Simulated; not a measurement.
# Zn4Ho2, PBE: a self-consistent calculation at fixed positions

Program: an electronic-structure code (development build), plane waves with its own PAW datasets. The cell is strained, with displaced atoms. It was generated, and needn't be a real material.

## Input

Lengths are in Å, energies in eV and positions fractional. Keys for the starting density, mixing and convergence are left out.

```yaml
crystal:
  lattice:
    - [-2.248878, 3.512987, 3.841652]
    - [4.444015, -0.004072, -0.027791]
    - [2.242457, 3.5362, -3.866919]
  atoms:
    - { symbol: Zn, position: [0.17355, 0.217187, 0.891004] }
    - { symbol: Zn, position: [0.629361, 0.137839, 0.379435] }
    - { symbol: Zn, position: [0.745411, 0.785844, 0.137489] }
    - { symbol: Zn, position: [0.336004, 0.86995, 0.661332] }
    - { symbol: Ho, position: [0.800333, 0.574412, 0.673528], spin: 4, spin_axis: [0.19335, 0.92159, -0.33658] }
    - { symbol: Ho, position: [0.223718, 0.502755, 0.279687], spin: 4, spin_axis: [-0.48619, -0.25526, 0.83574] }
kpoints:
  mp_grid: { grid: [4, 5, 4], shift: [0.5, 0.5, 0.0] }
magnetization:
  noncollinear: true
  spin_orbit: false
scf:
  occupations: { method: fermi_dirac, width: 0.013 }
hamiltonian:
  pseudopotentials: { kind: paw }
  xc: pbe
basis:
  ecutwfc: 420
```

## Result

- Free energy: -35915.6163 eV per cell, -5985.9361 eV per atom (its zero depends on the PAW datasets)
- Energy extrapolated to zero smearing: -35915.6125 eV per cell
- Valence electrons: 90
- k-points at the start of the run: 40
- Spin: spinor wavefunctions
- Total spin moment of the cell: about (-2.5, 5.6, 4.3) μB

Electrons near each atom are the smooth valence density's integral over a sphere (radii in Å: Zn 1.40, Ho 1.40). The spheres may overlap, only waves up to 11 Å⁻¹ are summed, and the values aren't ionic charges. The spin moments are the program's own, under a smooth weight round each atom that overlaps its neighbours', so an atom can show some of a neighbour's spin and they needn't add up to the total.

| Atom | Electrons | Spin moment (x, y, z), μB |
|---|---|---|
| Zn 1 | 11.27 | -0.01, 0.01, 0.01 |
| Zn 2 | 11.55 | -0.01, 0.01, 0.01 |
| Zn 3 | 11.30 | -0.01, 0.01, 0.01 |
| Zn 4 | 11.51 | -0.01, 0.01, 0.01 |
| Ho 5 | 18.92 | -1.17, 2.61, 1.99 |
| Ho 6 | 18.87 | -1.18, 2.59, 2.00 |

Long-wave Fourier components of the smooth valence density, as its integral over the cell times exp(-iG·r), in electrons:

| h k l | d, Å | Re | Im |
|---|---|---|---|
| 0 0 1 | 5.212 | -9.70 | -1.34 |
| 1 0 0 | 5.175 | 0.30 | -0.83 |
| 1 -1 -1 | 3.867 | -5.98 | 7.06 |
| 1 0 -1 | 3.840 | 11.9 | -10.3 |
| 0 1 0 | 3.826 | -12.7 | 6.97 |
| 1 -1 0 | 3.762 | -0.91 | 2.36 |
| 0 1 1 | 3.756 | 0.39 | 0.99 |
| 1 0 1 | 3.525 | 4.04 | 0.07 |
| 1 -1 -2 | 2.704 | 20.1 | -0.12 |
| 2 -1 -1 | 2.696 | -15.9 | -2.07 |
| 0 1 -1 | 2.679 | 6.25 | -5.45 |
| 1 1 0 | 2.666 | -21.3 | 0.28 |
| 0 1 2 | 2.607 | 45.8 | -4.35 |
| 0 0 2 | 2.606 | -20.9 | -4.78 |

This state isn't known to be the ground state. An open f shell has many self-consistent states, and a run often ends in a higher one.
